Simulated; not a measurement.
# GdMn12, a composed functional: a self-consistent calculation at fixed positions

Program: an electronic-structure code (development build), plane waves with its own PAW datasets. The cell is strained, with displaced atoms. It was generated, and needn't be a real material.

## Input

Lengths are in Å, energies in eV and positions fractional. Keys for the starting density, mixing and convergence are left out.

```yaml
crystal:
  lattice:
    - [-0.013747, 0.088059, 4.634208]
    - [4.422361, -4.16554, 2.225304]
    - [4.354564, 4.083995, -2.250096]
  atoms:
    - { symbol: Gd, position: [0.985459, 0.020944, 0.988476] }
    - { symbol: Mn, position: [0.007716, 0.354752, 0.357015] }
    - { symbol: Mn, position: [0.366928, 0.664504, 0.369519] }
    - { symbol: Mn, position: [0.970329, 0.657896, 0.649391] }
    - { symbol: Mn, position: [0.649407, 0.353959, 0.64532] }
    - { symbol: Mn, position: [0.493617, 0.783781, 0.792071] }
    - { symbol: Mn, position: [0.274211, 0.217089, 0.784835] }
    - { symbol: Mn, position: [0.504103, 0.214401, 0.237845] }
    - { symbol: Mn, position: [0.699012, 0.776769, 0.205192] }
    - { symbol: Mn, position: [0.482061, 0.012853, 0.505773] }
    - { symbol: Mn, position: [0.500975, 0.491771, 0.000409] }
    - { symbol: Mn, position: [0.999954, 0.015016, 0.510354] }
    - { symbol: Mn, position: [0.003283, 0.495983, 0.005104] }
kpoints:
  mp_grid: { grid: [5, 3, 3], shift: [0.0, 0.0, 0.5] }
magnetization:
  spin_polarized: false
scf:
  occupations: { method: gaussian, width: 0.0136 }
  lower_state_search: "off"
hamiltonian:
  pseudopotentials: { kind: paw }
  xc: { exchange: pbe, correlation: pbe }
basis:
  ecutwfc: 420
```

## Result

- Free energy: -56108.8072 eV per cell, -4316.0621 eV per atom (its zero depends on the PAW datasets)
- Energy extrapolated to zero smearing: -56108.8058 eV per cell
- Valence electrons: 198
- k-points at the start of the run: 23
- Spin: not polarised

Electrons near each atom are the smooth valence density's integral over a sphere (radii in Å: Gd 1.40, Mn 1.40). The spheres may overlap, only waves up to 11 Å⁻¹ are summed, and the values aren't ionic charges.

| Atom | Electrons |
|---|---|
| Gd 1 | 16.02 |
| Mn 2 | 14.75 |
| Mn 3 | 14.61 |
| Mn 4 | 14.64 |
| Mn 5 | 14.73 |
| Mn 6 | 14.95 |
| Mn 7 | 14.94 |
| Mn 8 | 14.98 |
| Mn 9 | 14.78 |
| Mn 10 | 15.28 |
| Mn 11 | 15.12 |
| Mn 12 | 15.19 |
| Mn 13 | 15.11 |

Long-wave Fourier components of the smooth valence density, as its integral over the cell times exp(-iG·r), in electrons:

| h k l | d, Å | Re | Im |
|---|---|---|---|
| 0 1 0 | 6.100 | -4.73 | -3.82 |
| 0 0 1 | 5.986 | -7.28 | 2.95 |
| 0 1 1 | 4.388 | -16.9 | 3.27 |
| 0 1 -1 | 4.166 | -15.9 | -0.86 |
| 1 0 0 | 4.115 | -8.08 | 1.46 |
| 1 0 -1 | 4.105 | -4.19 | -1.55 |
| 1 1 0 | 4.087 | -7.84 | -7.29 |
| 1 1 -1 | 3.985 | -5.84 | -1.01 |
| 0 2 0 | 3.050 | -1.32 | -4.39 |
| 1 -1 -1 | 3.023 | 5.94 | 1.88 |
| 0 0 2 | 2.993 | 5.55 | 1.76 |
| 1 -1 0 | 2.988 | 8.22 | 1.27 |
| 1 1 1 | 2.981 | 5.53 | 2.54 |
| 1 2 0 | 2.956 | 12.0 | -2.20 |

This state isn't known to be the ground state.
